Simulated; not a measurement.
# SnF2N2H4I2Zn2, a composed functional: a self-consistent calculation at fixed positions

Program: an electronic-structure code (development build), plane waves with its own PAW datasets. The cell is a stack of two films. It was generated, and needn't be a real material.

## Input

Lengths are in Å, energies in eV and positions fractional. Keys for the starting density, mixing and convergence are left out.

```yaml
crystal:
  lattice:
    - [3.514619, 0.002855, -0.010657]
    - [-0.004333, -5.348031, -0.038995]
    - [-0.03431, 0.08272, 11.332857]
  atoms:
    - { symbol: Sn, position: [0.659052, 0.47561, 0.140027] }
    - { symbol: F, position: [0.648681, 0.155971, 0.032021] }
    - { symbol: F, position: [0.635913, 0.789249, 0.236655] }
    - { symbol: "N", position: [0.166823, 0.307929, 0.210985] }
    - { symbol: "N", position: [0.14077, 0.621788, 0.039755] }
    - { symbol: H, position: [0.134603, 0.092278, 0.214211] }
    - { symbol: H, position: [0.169608, 0.844534, 0.043737] }
    - { symbol: H, position: [0.124069, 0.365507, 0.292205] }
    - { symbol: H, position: [0.629401, 0.880411, 0.377777] }
    - { symbol: I, position: [0.360077, 0.30195, 0.570706] }
    - { symbol: I, position: [0.381776, 0.795374, 0.835924] }
    - { symbol: Zn, position: [0.867626, 0.803596, 0.574531] }
    - { symbol: Zn, position: [0.880266, 0.293941, 0.84392] }
kpoints:
  mp_grid: { grid: [5, 4, 2], shift: [0.0, 0.5, 0.0] }
magnetization:
  spin_polarized: false
scf:
  occupations: { method: methfessel_paxton, width: 0.0555 }
  lower_state_search: "off"
hamiltonian:
  pseudopotentials: { kind: paw }
  xc: { exchange: r2scan, correlation: pbe }
basis:
  ecutwfc: 500
```

## Result

- Free energy: -30193.1091 eV per cell, -2322.5469 eV per atom (its zero depends on the PAW datasets)
- Energy extrapolated to zero smearing: -30193.1095 eV per cell
- Valence electrons: 100
- k-points at the start of the run: 20
- Spin: not polarised

Electrons near each atom are the smooth valence density's integral over a sphere (radii in Å: Sn 1.40, F 0.96, N 1.02, H 0.66, I 1.40, Zn 1.40). The spheres may overlap, only waves up to 11 Å⁻¹ are summed, and the values aren't ionic charges.

| Atom | Electrons |
|---|---|
| Sn 1 | 12.47 |
| F 2 | 6.73 |
| F 3 | 6.74 |
| N 4 | 5.31 |
| N 5 | 4.84 |
| H 6 | 0.72 |
| H 7 | 0.71 |
| H 8 | 1.05 |
| H 9 | 0.45 |
| I 10 | 15.07 |
| I 11 | 15.02 |
| Zn 12 | 10.70 |
| Zn 13 | 10.66 |

Long-wave Fourier components of the smooth valence density, as its integral over the cell times exp(-iG·r), in electrons:

| h k l | d, Å | Re | Im |
|---|---|---|---|
| 0 0 1 | 11.332 | 11.7 | 8.62 |
| 0 0 2 | 5.666 | 1.42 | -16.1 |
| 0 1 0 | 5.348 | -9.43 | -1.64 |
| 0 1 -1 | 4.864 | -3.47 | -7.31 |
| 0 1 1 | 4.809 | -6.56 | 8.94 |
| 0 1 -2 | 3.918 | 7.99 | -18.3 |
| 0 1 2 | 3.861 | -5.65 | 3.79 |
| 0 0 3 | 3.777 | -29.1 | 21.0 |
| 1 0 0 | 3.515 | -10.3 | 5.88 |
| 1 0 -1 | 3.363 | -11.4 | 3.42 |
| 1 0 1 | 3.351 | 5.60 | 9.73 |
| 0 1 -3 | 3.107 | 8.26 | -3.54 |
| 0 1 3 | 3.064 | 7.60 | 2.46 |
| 1 0 -2 | 2.995 | -3.59 | -4.05 |

This state isn't known to be the ground state.
